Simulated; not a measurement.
# Si2Co2Dy, PBE: a self-consistent calculation at fixed positions

Program: an electronic-structure code (development build), plane waves with its own PAW datasets. The cell is strained, with displaced atoms. It was generated, and needn't be a real material.

## Input

Lengths are in Å, energies in eV and positions fractional. Keys for the starting density, mixing and convergence are left out.

```yaml
crystal:
  lattice:
    - [-0.005906, 3.840465, -0.001423]
    - [3.863613, -0.005906, 0.008436]
    - [1.91827, 1.919064, -4.814762]
  atoms:
    - { symbol: Si, position: [0.38838, 0.376976, 0.252179] }
    - { symbol: Si, position: [0.601969, 0.608102, 0.77382] }
    - { symbol: Co, position: [0.771424, 0.25684, 0.521845] }
    - { symbol: Co, position: [0.24975, 0.727172, 0.521962] }
    - { symbol: Dy, position: [0.005471, 0.972601, 0.017604] }
kpoints:
  mp_grid: { grid: [5, 5, 4], shift: [0.5, 0.0, 0.5] }
magnetization:
  spin_polarized: false
scf:
  occupations: { method: fermi_dirac }
  lower_state_search: "off"
hamiltonian:
  pseudopotentials: { kind: paw }
  xc: pbe
basis:
  ecutwfc: 420
```

## Result

- Free energy: -22129.2643 eV per cell, -4425.8529 eV per atom (its zero depends on the PAW datasets)
- Energy extrapolated to zero smearing: -22128.8670 eV per cell
- Valence electrons: 62
- k-points at the start of the run: 50
- Spin: not polarised

Electrons near each atom are the smooth valence density's integral over a sphere (radii in Å: Si 1.40, Co 1.39, Dy 1.40). The spheres may overlap, only waves up to 11 Å⁻¹ are summed, and the values aren't ionic charges.

| Atom | Electrons |
|---|---|
| Si 1 | 3.88 |
| Si 2 | 4.03 |
| Co 3 | 17.14 |
| Co 4 | 17.15 |
| Dy 5 | 18.07 |

Long-wave Fourier components of the smooth valence density, as its integral over the cell times exp(-iG·r), in electrons:

| h k l | d, Å | Re | Im |
|---|---|---|---|
| 0 0 1 | 4.818 | -13.2 | 2.30 |
| 0 1 0 | 3.591 | 8.94 | 2.21 |
| 0 1 1 | 3.581 | 14.4 | 0.74 |
| 1 0 1 | 3.568 | 9.99 | -1.57 |
| 1 0 0 | 3.567 | 13.4 | -0.70 |
| 1 -1 0 | 2.728 | -10.7 | 0.37 |
| 1 1 1 | 2.720 | -10.0 | 3.96 |
| 0 1 -1 | 2.475 | 13.1 | 3.50 |
| 1 0 2 | 2.465 | 12.6 | -3.31 |
| 0 1 2 | 2.465 | 9.40 | -0.13 |
| 1 0 -1 | 2.463 | 9.77 | 0.79 |
| 0 0 2 | 2.409 | 30.5 | -8.15 |
| 1 -1 1 | 2.377 | 31.1 | -8.75 |
| 1 1 0 | 2.371 | 31.9 | 1.06 |

This state isn't known to be the ground state.
